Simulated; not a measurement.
# S6Ga2In2, r2SCAN: a self-consistent calculation at fixed positions

Program: an electronic-structure code (development build), plane waves with its own PAW datasets. The cell is a known structure type with other elements put in, then strained and with its atoms displaced. It was generated, and needn't be a real material.

## Input

Lengths are in Å, energies in eV and positions fractional. Keys for the starting density, mixing and convergence are left out.

```yaml
crystal:
  lattice:
    - [2.008188, 3.477378, -0.048255]
    - [-1.855489, 3.389217, -0.086393]
    - [0.138716, -0.282749, 13.986013]
  atoms:
    - { symbol: S, position: [0.365851, 0.330865, 0.089023] }
    - { symbol: S, position: [0.685299, 0.691924, 0.58086] }
    - { symbol: S, position: [0.369133, 0.329101, 0.421072] }
    - { symbol: S, position: [0.717253, 0.709493, 0.921915] }
    - { symbol: S, position: [0.988743, 0.973667, 0.25971] }
    - { symbol: S, position: [0.041455, 0.951289, 0.751593] }
    - { symbol: Ga, position: [0.313627, 0.332158, 0.244763] }
    - { symbol: Ga, position: [0.599289, 0.657593, 0.75423] }
    - { symbol: In, position: [0.98009, 0.968443, 0.001571] }
    - { symbol: In, position: [0.010933, 0.006954, 0.496192] }
kpoints:
  mp_grid: { grid: [5, 6, 2], shift: [0.0, 0.0, 0.0] }
magnetization:
  spin_polarized: false
scf:
  occupations: { method: cold, width: 0.2904 }
  lower_state_search: "off"
hamiltonian:
  pseudopotentials: { kind: paw }
  xc: r2scan
basis:
  ecutwfc: 500
```

## Result

- Free energy: -24240.7478 eV per cell, -2424.0748 eV per atom (its zero depends on the PAW datasets)
- Energy extrapolated to zero smearing: -24240.7478 eV per cell
- Valence electrons: 88
- k-points at the start of the run: 32
- Spin: not polarised

Electrons near each atom are the smooth valence density's integral over a sphere (radii in Å: S 1.32, Ga 1.40, In 1.40). The spheres may overlap, only waves up to 11 Å⁻¹ are summed, and the values aren't ionic charges.

| Atom | Electrons |
|---|---|
| S 1 | 5.60 |
| S 2 | 5.50 |
| S 3 | 5.57 |
| S 4 | 5.74 |
| S 5 | 5.63 |
| S 6 | 5.79 |
| Ga 7 | 12.55 |
| Ga 8 | 12.57 |
| In 9 | 11.78 |
| In 10 | 11.60 |

Long-wave Fourier components of the smooth valence density, as the integral over the cell of the density times exp(-iG·r), in electrons:

| h k l | d, Å | Re | Im |
|---|---|---|---|
| 0 0 1 | 13.976 | 0.29 | -0.69 |
| 0 0 2 | 6.988 | -0.41 | 0.48 |
| 0 0 3 | 4.659 | -1.86 | -1.04 |
| 0 0 4 | 3.494 | 36.3 | 0.34 |
| 1 0 0 | 3.431 | 5.23 | -2.16 |
| 1 1 0 | 3.429 | 9.01 | 3.06 |
| 1 1 -1 | 3.361 | -23.9 | 0.34 |
| 1 0 -1 | 3.333 | 18.5 | 4.76 |
| 1 0 1 | 3.331 | -18.3 | -1.43 |
| 0 1 0 | 3.300 | 7.44 | 2.88 |
| 1 1 1 | 3.299 | 21.0 | 7.72 |
| 0 1 -1 | 3.239 | 21.6 | 2.35 |
| 0 1 1 | 3.185 | -21.9 | 1.77 |
| 1 1 -2 | 3.128 | 11.4 | 2.98 |

This state isn't known to be the ground state.
